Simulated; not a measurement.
# ITmO4Bi2Ag, PBE: a self-consistent calculation at fixed positions

Program: an electronic-structure code (development build), plane waves with its own PAW datasets. The cell is a crystal's, with a point defect. It was generated, and needn't be a real material.

## Input

Lengths are in Å, energies in eV and positions fractional. Keys for the starting density, mixing and convergence are left out.

```yaml
crystal:
  lattice:
    - [4.250127, 0.007474, 0.016971]
    - [0.007474, 3.931737, -0.017998]
    - [0.041755, -0.044282, 10.292086]
  atoms:
    - { symbol: I, position: [0.97687, 0.971063, 0.494928] }
    - { symbol: Tm, position: [0.995138, 0.977032, 0.993246] }
    - { symbol: O, position: [0.482157, 0.986449, 0.884575] }
    - { symbol: O, position: [0.951191, 0.410723, 0.871113] }
    - { symbol: O, position: [0.460057, 0.938336, 0.143309] }
    - { symbol: O, position: [0.988081, 0.543733, 0.138196] }
    - { symbol: Bi, position: [0.484248, 0.530052, 0.746033] }
    - { symbol: Bi, position: [0.471618, 0.468608, 0.231473] }
    - { symbol: Ag, position: [0.850274, 0.977445, 0.727921] }
kpoints:
  mp_grid: { grid: [4, 5, 2], shift: [0.5, 0.0, 0.5] }
magnetization:
  spin_polarized: false
scf:
  occupations: { method: methfessel_paxton, width: 0.1343 }
  lower_state_search: "off"
hamiltonian:
  pseudopotentials: { kind: paw }
  xc: pbe
basis:
  ecutwfc: 420
```

## Result

- Free energy: -55075.9953 eV per cell, -6119.5550 eV per atom (its zero depends on the PAW datasets)
- Energy extrapolated to zero smearing: -55075.9947 eV per cell
- Valence electrons: 113
- k-points at the start of the run: 20
- Spin: not polarised

Electrons near each atom are the smooth valence density's integral over a sphere (radii in Å: I 1.40, Tm 1.40, O 0.95, Bi 1.40, Ag 1.40). The spheres may overlap, only waves up to 11 Å⁻¹ are summed, and the values aren't ionic charges.

| Atom | Electrons |
|---|---|
| I 1 | 15.16 |
| Tm 2 | 20.98 |
| O 3 | 5.60 |
| O 4 | 5.63 |
| O 5 | 5.67 |
| O 6 | 5.60 |
| Bi 7 | 12.88 |
| Bi 8 | 12.76 |
| Ag 9 | 18.58 |

Long-wave Fourier components of the smooth valence density, as its integral over the cell times exp(-iG·r), in electrons:

| h k l | d, Å | Re | Im |
|---|---|---|---|
| 0 0 1 | 10.291 | 20.6 | 17.6 |
| 0 0 2 | 5.146 | -6.69 | -5.05 |
| 1 0 0 | 4.250 | 19.6 | 12.0 |
| 1 0 1 | 3.939 | -10.4 | 5.97 |
| 0 1 0 | 3.932 | 25.6 | 7.89 |
| 1 0 -1 | 3.917 | 17.5 | -11.9 |
| 0 1 -1 | 3.684 | 5.04 | -14.1 |
| 0 1 1 | 3.662 | 2.07 | 14.9 |
| 0 0 3 | 3.430 | -6.22 | -9.36 |
| 1 0 2 | 3.290 | 36.7 | -4.06 |
| 1 0 -2 | 3.264 | 35.0 | -7.77 |
| 0 1 -2 | 3.138 | 25.3 | 0.51 |
| 0 1 2 | 3.111 | 35.0 | 3.52 |
| 1 1 0 | 2.891 | 29.5 | 12.8 |

This state isn't known to be the ground state.
